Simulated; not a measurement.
# CdMn, a composed functional: a self-consistent calculation at fixed positions

Program: an electronic-structure code (development build), plane waves with its own PAW datasets. The cell is a known structure type with other elements put in, at an estimated volume. It was generated, and needn't be a real material.

## Input

Lengths are in Å, energies in eV and positions fractional. Keys for the starting density, mixing and convergence are left out.

```yaml
crystal:
  lattice:
    - [0.0, 2.67455341, 2.67455341]
    - [2.67455341, 0.0, 2.67455341]
    - [2.67455341, 2.67455341, 0.0]
  atoms:
    - { symbol: Cd, position: [0.5, 0.5, 0.5] }
    - { symbol: Mn, position: [0.0, 0.0, 0.0] }
kpoints:
  mp_grid: { grid: [6, 6, 6], shift: [0.0, 0.0, 0.0] }
magnetization:
  spin_polarized: false
scf:
  occupations: { method: fermi_dirac }
  lower_state_search: "off"
hamiltonian:
  pseudopotentials: { kind: paw }
  xc: { exchange: r2scan, correlation: pbe }
basis:
  ecutwfc: 500
```

## Result

- Free energy: -12167.5165 eV per cell, -6083.7582 eV per atom (its zero depends on the PAW datasets)
- Energy extrapolated to zero smearing: -12167.4158 eV per cell
- Valence electrons: 35
- k-points at the start of the run: 16
- Spin: not polarised

Electrons near each atom are the smooth valence density's integral over a sphere (radii in Å: Cd 1.40, Mn 1.40). The spheres may overlap, only waves up to 11 Å⁻¹ are summed, and the values aren't ionic charges.

| Atom | Electrons |
|---|---|
| Cd 1 | 18.95 |
| Mn 2 | 14.19 |

Long-wave Fourier components of the smooth valence density, as its integral over the cell times exp(-iG·r), in electrons:

| h k l | d, Å | Re | Im |
|---|---|---|---|
| 0 0 1 | 3.088 | -3.17 | 0.00 |
| 0 1 0 | 3.088 | -3.17 | 0.00 |
| 1 0 0 | 3.088 | -3.17 | 0.00 |
| 1 1 1 | 3.088 | -3.17 | 0.00 |
| 0 1 1 | 2.675 | 21.9 | 0.00 |
| 1 0 1 | 2.675 | 21.9 | 0.00 |
| 1 1 0 | 2.675 | 21.9 | 0.00 |
| 0 1 -1 | 1.891 | 15.7 | 0.00 |
| 1 0 -1 | 1.891 | 15.7 | 0.00 |
| 1 1 2 | 1.891 | 15.7 | 0.00 |
| 1 2 1 | 1.891 | 15.7 | 0.00 |
| 1 -1 0 | 1.891 | 15.7 | 0.00 |
| 2 1 1 | 1.891 | 15.7 | 0.00 |
| 0 1 2 | 1.613 | -0.82 | 0.00 |

A later search on this cell and these settings reached a state 12 meV per atom lower, so the state above isn't the ground state.
